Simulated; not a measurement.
# SbNa, a composed functional: a self-consistent calculation at fixed positions

Program: an electronic-structure code (development build), plane waves with its own PAW datasets. The cell is a known structure type with other elements put in, then strained and with its atoms displaced. It was generated, and needn't be a real material.

## Input

Lengths are in Å, energies in eV and positions fractional. Keys for the starting density, mixing and convergence are left out.

```yaml
crystal:
  lattice:
    - [3.692551, -0.002306, -0.011141]
    - [-0.002306, 3.694593, 0.00076]
    - [-0.011141, 0.00076, 3.714493]
  atoms:
    - { symbol: Sb, position: [0.427079, 0.474041, 0.532564] }
    - { symbol: Na, position: [0.980784, 0.926342, 0.98649] }
kpoints:
  mp_grid: { grid: [5, 5, 5], shift: [0.0, 0.0, 0.0] }
magnetization:
  spin_polarized: false
scf:
  occupations: { method: fermi_dirac, width: 0.0416 }
  lower_state_search: "off"
hamiltonian:
  pseudopotentials: { kind: paw }
  xc: { exchange: rpw86, correlation: none }
basis:
  ecutwfc: 420
```

## Result

- Free energy: -7944.6402 eV per cell, -3972.3201 eV per atom (its zero depends on the PAW datasets)
- Energy extrapolated to zero smearing: -7944.6298 eV per cell
- Valence electrons: 24
- k-points at the start of the run: 63
- Spin: not polarised

Electrons near each atom are the smooth valence density's integral over a sphere (radii in Å: Sb 1.40, Na 1.40). The spheres may overlap, only waves up to 11 Å⁻¹ are summed, and the values aren't ionic charges.

| Atom | Electrons |
|---|---|
| Sb 1 | 13.07 |
| Na 2 | 8.36 |

Long-wave Fourier components of the smooth valence density, as its integral over the cell times exp(-iG·r), in electrons:

| h k l | d, Å | Re | Im |
|---|---|---|---|
| 0 0 1 | 3.714 | -3.02 | 2.73 |
| 0 1 0 | 3.695 | -3.82 | 1.53 |
| 1 0 0 | 3.692 | -2.18 | -3.73 |
| 1 0 -1 | 2.627 | 12.4 | 5.04 |
| 0 1 1 | 2.620 | 13.1 | 2.93 |
| 0 1 -1 | 2.619 | 13.1 | 5.11 |
| 1 -1 0 | 2.613 | 13.3 | 0.17 |
| 1 0 1 | 2.611 | 13.6 | 3.23 |
| 1 1 0 | 2.610 | 11.5 | 7.97 |
| 1 -1 -1 | 2.142 | -0.41 | -5.34 |
| 1 1 -1 | 2.140 | 0.65 | -1.94 |
| 1 -1 1 | 2.133 | -0.83 | -1.99 |
| 1 1 1 | 2.132 | -1.34 | 0.93 |
| 0 0 2 | 1.857 | 9.81 | -1.27 |

This state isn't known to be the ground state.
